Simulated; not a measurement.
# AsYb, PBE with spin-orbit coupling: a self-consistent calculation at fixed positions

Program: an electronic-structure code (development build), plane waves with its own PAW datasets. The cell is a known structure type with other elements put in, then strained and with its atoms displaced. It was generated, and needn't be a real material.

## Input

Lengths are in Å, energies in eV and positions fractional. Keys for the starting density, mixing and convergence are left out.

```yaml
crystal:
  lattice:
    - [-0.021187, 2.632243, 2.649422]
    - [2.639042, -0.006151, 2.634386]
    - [2.641072, 2.619236, -0.008181]
  atoms:
    - { symbol: As, position: [0.57597, 0.520414, 0.501617] }
    - { symbol: Yb, position: [0.147575, 0.920016, 0.976642], spin: 1, spin_axis: [0.71003, 0.70416, -0.0022] }
kpoints:
  mp_grid: { grid: [6, 6, 6], shift: [0.5, 0.0, 0.0] }
magnetization:
  noncollinear: true
  spin_orbit: true
scf:
  occupations: { method: fermi_dirac }
hamiltonian:
  pseudopotentials: { kind: paw_fr }
  xc: pbe
basis:
  ecutwfc: 420
```

## Result

- Free energy: -18668.0487 eV per cell, -9334.0244 eV per atom (its zero depends on the PAW datasets)
- Energy extrapolated to zero smearing: -18667.9790 eV per cell
- Valence electrons: 39
- k-points at the start of the run: 216
- Spin: spinor wavefunctions, with every site's spin moment under 0.01 μB

Electrons near each atom are the smooth valence density's integral over a sphere (radii in Å: As 1.40, Yb 1.40). The spheres may overlap, only waves up to 11 Å⁻¹ are summed, and the values aren't ionic charges.

| Atom | Electrons |
|---|---|
| As 1 | 14.68 |
| Yb 2 | 22.51 |

Long-wave Fourier components of the smooth valence density, as its integral over the cell times exp(-iG·r), in electrons:

| h k l | d, Å | Re | Im |
|---|---|---|---|
| 1 0 0 | 3.069 | 0.81 | -8.58 |
| 0 0 1 | 3.049 | 6.12 | 2.54 |
| 0 1 0 | 3.046 | 4.33 | 9.32 |
| 1 1 1 | 3.037 | 7.54 | 1.39 |
| 0 1 1 | 2.651 | 21.2 | 7.79 |
| 1 1 0 | 2.646 | 21.3 | -11.5 |
| 1 0 1 | 2.629 | 18.8 | -14.9 |
| 1 0 -1 | 1.881 | 11.2 | -12.6 |
| 1 -1 0 | 1.873 | 7.78 | -13.1 |
| 2 1 1 | 1.867 | 6.94 | -16.0 |
| 1 2 1 | 1.864 | 15.5 | -2.06 |
| 0 1 -1 | 1.863 | 16.7 | 3.00 |
| 1 1 2 | 1.860 | 16.1 | -5.27 |
| 1 -1 -1 | 1.604 | -5.25 | -7.05 |

This state isn't known to be the ground state.
